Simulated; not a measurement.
# Pb3O8V2, a composed functional +U: a self-consistent calculation at fixed positions

Program: an electronic-structure code (development build), plane waves with its own PAW datasets. The cell matches entry 1534194 of the Crystallography Open Database, at 1.000 times its volume per atom.

## Input

Lengths are in Å, energies in eV and positions fractional. Keys for the starting density, mixing and convergence are left out.

```yaml
crystal:
  lattice:
    - [7.65, 0.0, 0.0]
    - [5.31125, 5.50573, 0.0]
    - [5.31125, 2.25613, 5.02224]
  atoms:
    - { symbol: Pb, position: [0.0, 0.0, 0.0] }
    - { symbol: O, position: [0.335, 0.335, 0.335] }
    - { symbol: O, position: [0.665, 0.665, 0.665] }
    - { symbol: O, position: [0.282, 0.282, 0.75] }
    - { symbol: O, position: [0.75, 0.282, 0.282] }
    - { symbol: O, position: [0.282, 0.75, 0.282] }
    - { symbol: O, position: [0.718, 0.718, 0.25] }
    - { symbol: O, position: [0.718, 0.25, 0.718] }
    - { symbol: O, position: [0.25, 0.718, 0.718] }
    - { symbol: Pb, position: [0.208, 0.208, 0.208] }
    - { symbol: Pb, position: [0.792, 0.792, 0.792] }
    - { symbol: V, position: [0.412, 0.412, 0.412] }
    - { symbol: V, position: [0.588, 0.588, 0.588] }
kpoints:
  mp_grid: { grid: [4, 4, 4], shift: [0.5, 0.5, 0.5] }
magnetization:
  spin_polarized: false
scf:
  occupations: { method: fermi_dirac }
  lower_state_search: "off"
hamiltonian:
  pseudopotentials: { kind: paw }
  xc: { exchange: { pbe: 0.51, slater: 0.49 }, correlation: pbe }
  hubbard:
    projectors: all-electron-ortho-atomic
    sites: [{ species: V, l: d, u: 5.85, j: 1.0 }]
basis:
  ecutwfc: 420
```

## Result

- Free energy: -45331.6924 eV per cell, -3487.0533 eV per atom (its zero depends on the PAW datasets)
- Energy extrapolated to zero smearing: -45331.6924 eV per cell
- Valence electrons: 116
- k-points at the start of the run: 10
- Spin: not polarised

Electrons near each atom are the smooth valence density's integral over a sphere (radii in Å: Pb 1.40, O 0.95, V 1.40). The spheres may overlap, only waves up to 11 Å⁻¹ are summed, and the values aren't ionic charges.

| Atom | Electrons |
|---|---|
| Pb 1 | 11.62 |
| O 2 | 5.79 |
| O 3 | 5.79 |
| O 4 | 5.65 |
| O 5 | 5.65 |
| O 6 | 5.65 |
| O 7 | 5.65 |
| O 8 | 5.65 |
| O 9 | 5.65 |
| Pb 10 | 11.64 |
| Pb 11 | 11.64 |
| V 12 | 15.50 |
| V 13 | 15.50 |

Eigenvalues of the Hubbard occupation matrices (for one spin):

- V 12 3d: 0.29 0.29 0.36 0.36 0.38
- V 13 3d: 0.29 0.29 0.36 0.36 0.38

Long-wave Fourier components of the smooth valence density, as its integral over the cell times exp(-iG·r), in electrons:

| h k l | d, Å | Re | Im |
|---|---|---|---|
| 1 1 1 | 6.826 | -5.09 | 0.00 |
| 0 0 1 | 5.022 | -11.8 | 0.00 |
| 1 0 0 | 5.022 | -11.8 | 0.00 |
| 0 1 0 | 5.022 | -11.8 | 0.00 |
| 0 1 1 | 4.622 | 7.82 | 0.00 |
| 1 0 1 | 4.622 | 7.82 | 0.00 |
| 1 1 0 | 4.622 | 7.82 | 0.00 |
| 1 1 2 | 3.641 | -6.25 | 0.00 |
| 1 2 1 | 3.641 | -6.25 | 0.00 |
| 2 1 1 | 3.641 | -6.25 | 0.00 |
| 2 2 2 | 3.413 | -19.4 | 0.00 |
| 1 2 2 | 3.213 | 30.9 | 0.00 |
| 2 1 2 | 3.213 | 30.9 | 0.00 |
| 2 2 1 | 3.213 | 30.9 | 0.00 |

This state isn't known to be the ground state.
